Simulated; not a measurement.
# RuZr, a composed functional: a self-consistent calculation at fixed positions

Program: an electronic-structure code (development build), plane waves with its own PAW datasets. The cell is strained, with displaced atoms. It was generated, and needn't be a real material.

## Input

Lengths are in Å, energies in eV and positions fractional. Keys for the starting density, mixing and convergence are left out.

```yaml
crystal:
  lattice:
    - [3.150382, -0.014419, 0.021456]
    - [-0.014419, 3.055458, 0.001531]
    - [0.021456, 0.001531, 3.255576]
  atoms:
    - { symbol: Ru, position: [0.003129, 0.971144, 0.944041] }
    - { symbol: Zr, position: [0.515607, 0.443659, 0.532321] }
kpoints:
  mp_grid: { grid: [4, 4, 3], shift: [0, 0, 0] }
magnetization:
  spin_polarized: false
scf:
  occupations: { method: fermi_dirac }
hamiltonian:
  pseudopotentials: { kind: paw }
  xc: { preset: r2scan0, exx: 0.359 }
basis:
  ecutwfc: 500
```

## Result

The hybrid ran on the mesh above. Its free energy and density were then corrected to a 6×6×6 mesh, by adding the change that an r2SCAN run showed between the two meshes.

- Free energy: -10083.8253 eV per cell, -5041.9126 eV per atom (its zero depends on the PAW datasets)
- Valence electrons: 28
- k-points at the start of the run: 26
- Spin: not polarised

Electrons near each atom are the smooth valence density's integral over a sphere (radii in Å: Ru 1.40, Zr 1.40). The spheres may overlap, only waves up to 11 Å⁻¹ are summed, and the values aren't ionic charges.

| Atom | Electrons |
|---|---|
| Ru 1 | 15.61 |
| Zr 2 | 10.42 |

Long-wave Fourier components of the smooth valence density, as its integral over the cell times exp(-iG·r), in electrons:

| h k l | d, Å | Re | Im |
|---|---|---|---|
| 0 0 1 | 3.255 | 3.46 | 4.96 |
| 1 0 0 | 3.150 | 3.98 | 0.42 |
| 0 1 0 | 3.055 | 4.05 | -0.33 |
| 1 0 1 | 2.279 | 10.4 | 1.13 |
| 1 0 -1 | 2.249 | 10.3 | -2.11 |
| 0 1 1 | 2.229 | 9.62 | 4.04 |
| 0 1 -1 | 2.227 | 9.90 | 0.84 |
| 1 -1 0 | 2.204 | 9.90 | -2.96 |
| 1 1 0 | 2.183 | 10.0 | 1.99 |
| 1 -1 1 | 1.832 | 2.69 | 2.29 |
| 1 1 1 | 1.822 | 1.59 | 2.19 |
| 1 -1 -1 | 1.817 | 1.57 | -1.85 |
| 1 1 -1 | 1.805 | 2.33 | -1.97 |
| 0 0 2 | 1.628 | 4.59 | 1.67 |

This state isn't known to be the ground state.
